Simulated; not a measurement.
# TaRh, PBE: a self-consistent calculation at fixed positions

Program: an electronic-structure code (development build), plane waves with its own PAW datasets. The system is an isolated atom, molecule or cluster in a periodic box.

## Input

Lengths are in Å, energies in eV and positions fractional. Keys for the starting density, mixing and convergence are left out.

```yaml
crystal:
  lattice:
    - [11.506583, 0.0, 0.0]
    - [0.0, 8.93263, 0.0]
    - [0.0, 0.0, 10.630668]
  atoms:
    - { symbol: Ta, position: [0.347817203, 0.46728832, 0.642603274], spin: 3.0 }
    - { symbol: Rh, position: [0.652182797, 0.53271168, 0.357396726], spin: 3.0 }
kpoints:
  mp_grid: { grid: [1, 1, 1], shift: [0.0, 0.0, 0.0] }
magnetization:
  spin_polarized: true
scf:
  occupations: { method: fermi_dirac, width: 0.0377 }
hamiltonian:
  pseudopotentials: { kind: paw }
  xc: pbe
basis:
  ecutwfc: 420
```

## Result

- Free energy: -16321.4508 eV per cell, -8160.7254 eV per atom (its zero depends on the PAW datasets)
- Energy extrapolated to zero smearing: -16321.4429 eV per cell
- Valence electrons: 30
- k-points at the start of the run: 1
- Spin: collinear
- Total spin moment of the cell: about 5.9 μB

Electrons near each atom are the smooth valence density's integral over a sphere (radii in Å: Ta 1.40, Rh 1.40). The spheres may overlap, only waves up to 11 Å⁻¹ are summed, and the values aren't ionic charges. The spin moments are the program's own, from other spheres that don't overlap.

| Atom | Electrons | Spin moment, μB |
|---|---|---|
| Ta 1 | 10.72 | 2.95 |
| Rh 2 | 15.58 | 2.57 |

Long-wave Fourier components of the smooth valence density, as its integral over the cell times exp(-iG·r), in electrons:

| h k l | d, Å | Re | Im |
|---|---|---|---|
| 1 0 0 | 11.507 | -16.5 | 3.43 |
| 0 0 1 | 10.631 | -17.8 | -3.29 |
| 0 1 0 | 8.933 | -27.2 | 0.87 |
| 1 0 1 | 7.808 | 27.1 | -0.26 |
| 1 0 -1 | 7.808 | -7.46 | -4.14 |
| 1 1 0 | 7.056 | 10.6 | -3.96 |
| 1 -1 0 | 7.056 | 19.4 | -2.95 |
| 0 1 1 | 6.839 | 20.3 | 2.76 |
| 0 1 -1 | 6.839 | 12.0 | -3.86 |
| 1 1 1 | 5.879 | -24.4 | 1.15 |
| 1 1 -1 | 5.879 | 11.8 | 3.87 |
| 1 -1 1 | 5.879 | -25.0 | -0.64 |
| 1 -1 -1 | 5.879 | 1.87 | 4.36 |
| 2 0 0 | 5.753 | -8.36 | -4.13 |

This state isn't known to be the ground state.
